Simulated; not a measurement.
# GaMn3N, a composed functional: a self-consistent calculation at fixed positions

Program: an electronic-structure code (development build), plane waves with its own PAW datasets. The cell is strained, with displaced atoms. It was generated, and needn't be a real material.

## Input

Lengths are in Å, energies in eV and positions fractional. Keys for the starting density, mixing and convergence are left out.

```yaml
crystal:
  lattice:
    - [3.96773, -0.116365, -0.048508]
    - [-0.116365, 3.882425, 0.003609]
    - [-0.048508, 0.003609, 3.997459]
  atoms:
    - { symbol: Ga, position: [0.035223, 0.984823, 0.963853], spin: 0.0 }
    - { symbol: Mn, position: [0.032444, 0.609597, 0.548211], spin: 4.5 }
    - { symbol: Mn, position: [0.435249, 0.021063, 0.451762], spin: -4.5 }
    - { symbol: Mn, position: [0.492039, 0.458262, 0.005175], spin: 4.5 }
    - { symbol: "N", position: [0.502252, 0.501364, 0.567891], spin: 0.0 }
kpoints:
  mp_grid: { grid: [5, 5, 5], shift: [0, 0, 0] }
magnetization:
  spin_polarized: true
scf:
  occupations: { method: fermi_dirac }
hamiltonian:
  pseudopotentials: { kind: paw }
  xc:
    exchange: pbe
    correlation: pbe
    exx: [{ coeff: 0.163, omega: 1.123 }, { coeff: 0.041 }]
basis:
  ecutwfc: 420
```

## Result

- Free energy: -15861.0960 eV per cell, -3172.2192 eV per atom (its zero depends on the PAW datasets)
- Energy extrapolated to zero smearing: -15861.0558 eV per cell
- Valence electrons: 63
- k-points at the start of the run: 63
- Spin: collinear
- Total spin moment of the cell: about 3.0 μB

Electrons near each atom are the smooth valence density's integral over a sphere (radii in Å: Ga 1.40, Mn 1.40, N 1.02). The spheres may overlap, only waves up to 11 Å⁻¹ are summed, and the values aren't ionic charges. The spin moments are the program's own, from other spheres that don't overlap.

| Atom | Electrons | Spin moment, μB |
|---|---|---|
| Ga 1 | 12.42 | -0.03 |
| Mn 2 | 15.04 | 2.69 |
| Mn 3 | 15.02 | -2.75 |
| Mn 4 | 15.03 | 2.63 |
| N 5 | 5.17 | -0.04 |

Long-wave Fourier components of the smooth valence density, as the integral over the cell of the density times exp(-iG·r), in electrons:

| h k l | d, Å | Re | Im |
|---|---|---|---|
| 0 0 1 | 3.997 | -4.38 | 3.63 |
| 1 0 0 | 3.962 | -5.00 | -10.0 |
| 0 1 0 | 3.877 | -2.50 | 3.93 |
| 1 -1 0 | 2.857 | 3.94 | -14.9 |
| 1 0 -1 | 2.848 | 0.87 | -3.32 |
| 0 1 1 | 2.784 | -2.95 | -10.9 |
| 0 1 -1 | 2.782 | 2.30 | -2.25 |
| 1 0 1 | 2.780 | 0.51 | 9.80 |
| 1 1 0 | 2.692 | 5.41 | 6.80 |
| 1 -1 -1 | 2.344 | 27.4 | 1.52 |
| 1 -1 1 | 2.304 | 27.7 | 6.31 |
| 1 1 -1 | 2.250 | 28.0 | -5.70 |
| 1 1 1 | 2.217 | 23.0 | 0.97 |
| 0 0 2 | 1.998 | 27.3 | 1.00 |

This state isn't known to be the ground state.
